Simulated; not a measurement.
# Ge2Tb2, PBE: a self-consistent calculation at fixed positions

Program: an electronic-structure code (development build), plane waves with its own PAW datasets. The cell is strained, with displaced atoms. It was generated, and needn't be a real material.

## Input

Lengths are in Å, energies in eV and positions fractional. Keys for the starting density, mixing and convergence are left out.

```yaml
crystal:
  lattice:
    - [4.35627, 5.376483, 0.07443]
    - [4.337632, -5.361523, -0.122267]
    - [0.043786, -0.144516, -7.813383]
  atoms:
    - { symbol: Ge, position: [0.470827, 0.64466, 0.76439] }
    - { symbol: Ge, position: [0.60421, 0.371584, 0.271933] }
    - { symbol: Tb, position: [0.150058, 0.826509, 0.801253] }
    - { symbol: Tb, position: [0.841158, 0.168561, 0.270996] }
kpoints:
  mp_grid: { grid: [3, 3, 3], shift: [0.5, 0.0, 0.5] }
magnetization:
  spin_polarized: false
scf:
  occupations: { method: fermi_dirac }
  lower_state_search: "off"
hamiltonian:
  pseudopotentials: { kind: paw }
  xc: pbe
basis:
  ecutwfc: 420
```

## Result

- Free energy: -28459.8806 eV per cell, -7114.9702 eV per atom (its zero depends on the PAW datasets)
- Energy extrapolated to zero smearing: -28458.9553 eV per cell
- Valence electrons: 66
- k-points at the start of the run: 14
- Spin: not polarised

Electrons near each atom are the smooth valence density's integral over a sphere (radii in Å: Ge 1.40, Tb 1.40). The spheres may overlap, only waves up to 11 Å⁻¹ are summed, and the values aren't ionic charges.

| Atom | Electrons |
|---|---|
| Ge 1 | 12.50 |
| Ge 2 | 12.77 |
| Tb 3 | 16.79 |
| Tb 4 | 16.96 |

Long-wave Fourier components of the smooth valence density, as its integral over the cell times exp(-iG·r), in electrons:

| h k l | d, Å | Re | Im |
|---|---|---|---|
| 0 0 1 | 7.809 | 2.54 | -0.71 |
| 1 0 0 | 6.768 | -4.37 | 6.13 |
| 0 1 0 | 6.743 | -1.17 | 1.05 |
| 1 -1 0 | 5.366 | -7.43 | -1.60 |
| 0 1 1 | 5.186 | -42.9 | 8.37 |
| 1 0 -1 | 5.152 | -32.2 | -4.81 |
| 1 0 1 | 5.078 | 36.1 | -8.85 |
| 0 1 -1 | 5.025 | 45.9 | 7.90 |
| 1 -1 -1 | 4.501 | -4.06 | -7.97 |
| 1 -1 1 | 4.348 | 2.40 | 1.44 |
| 1 1 0 | 4.347 | 48.7 | -4.59 |
| 0 0 2 | 3.905 | -45.9 | 16.9 |
| 1 1 1 | 3.816 | 7.78 | -3.42 |
| 1 1 -1 | 3.780 | -4.27 | 3.14 |

This state isn't known to be the ground state.
